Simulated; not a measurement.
# Sm2Se6Yb2, RPBE +U: a self-consistent calculation at fixed positions

Program: an electronic-structure code (development build), plane waves with its own PAW datasets. The cell is strained, with displaced atoms. It was generated, and needn't be a real material.

## Input

Lengths are in Å, energies in eV and positions fractional. Keys for the starting density, mixing and convergence are left out.

```yaml
crystal:
  lattice:
    - [3.925059, 0.038615, 0.057228]
    - [1.89924, -6.731413, 0.060975]
    - [-0.141847, 0.048938, -9.669775]
  atoms:
    - { symbol: Sm, position: [0.716378, 0.476599, 0.764427] }
    - { symbol: Sm, position: [0.309867, 0.522672, 0.253165] }
    - { symbol: Se, position: [0.385547, 0.296845, 0.923561] }
    - { symbol: Se, position: [0.653184, 0.699329, 0.433063] }
    - { symbol: Se, position: [0.616488, 0.71503, 0.071427] }
    - { symbol: Se, position: [0.281419, 0.275753, 0.555958] }
    - { symbol: Se, position: [0.090626, 0.819176, 0.750041] }
    - { symbol: Se, position: [0.87799, 0.167972, 0.239473] }
    - { symbol: Yb, position: [0.019998, 0.00985, 0.963697] }
    - { symbol: Yb, position: [0.004622, 0.98847, 0.522946] }
kpoints:
  mp_grid: { grid: [5, 3, 2], shift: [0.0, 0.0, 0.5] }
magnetization:
  spin_polarized: false
scf:
  occupations: { method: fermi_dirac }
hamiltonian:
  pseudopotentials: { kind: paw }
  xc: rpbe
  hubbard:
    projectors: all-electron-ortho-atomic
    sites: [{ species: Yb, l: f, u_eff: 6.97 }]
basis:
  ecutwfc: 420
```

## Result

- Free energy: -76978.2377 eV per cell, -7697.8238 eV per atom (its zero depends on the PAW datasets)
- Energy extrapolated to zero smearing: -76977.4768 eV per cell
- Valence electrons: 176
- k-points at the start of the run: 15
- Spin: not polarised

Electrons near each atom are the smooth valence density's integral over a sphere (radii in Å: Sm 1.40, Se 1.40, Yb 1.40). The spheres may overlap, only waves up to 11 Å⁻¹ are summed, and the values aren't ionic charges.

| Atom | Electrons |
|---|---|
| Sm 1 | 13.67 |
| Sm 2 | 13.68 |
| Se 3 | 15.18 |
| Se 4 | 15.08 |
| Se 5 | 15.03 |
| Se 6 | 15.07 |
| Se 7 | 15.32 |
| Se 8 | 14.94 |
| Yb 9 | 22.30 |
| Yb 10 | 22.32 |

Eigenvalues of the Hubbard occupation matrices (for one spin):

- Yb 9 4f: 0.97 0.99 0.99 0.99 0.99 0.99 1.00
- Yb 10 4f: 0.97 0.98 0.99 0.99 0.99 0.99 1.00

Long-wave Fourier components of the smooth valence density, as its integral over the cell times exp(-iG·r), in electrons:

| h k l | d, Å | Re | Im |
|---|---|---|---|
| 0 0 1 | 9.666 | 0.71 | 7.87 |
| 0 1 0 | 6.750 | 15.5 | 0.45 |
| 0 1 -1 | 5.561 | -2.14 | -9.77 |
| 0 1 1 | 5.507 | 0.15 | 4.79 |
| 0 0 2 | 4.833 | 22.2 | 5.88 |
| 0 1 -2 | 3.949 | 34.3 | 1.68 |
| 0 1 2 | 3.911 | 38.5 | -3.79 |
| 1 0 0 | 3.787 | 22.2 | -2.37 |
| 1 1 0 | 3.748 | 37.6 | -5.31 |
| 1 0 -1 | 3.557 | -19.4 | -9.28 |
| 1 1 -1 | 3.531 | 14.4 | -3.34 |
| 1 0 1 | 3.496 | 4.32 | 13.6 |
| 1 1 1 | 3.459 | 1.31 | 2.92 |
| 0 2 0 | 3.375 | -1.27 | -2.31 |

This state isn't known to be the ground state.
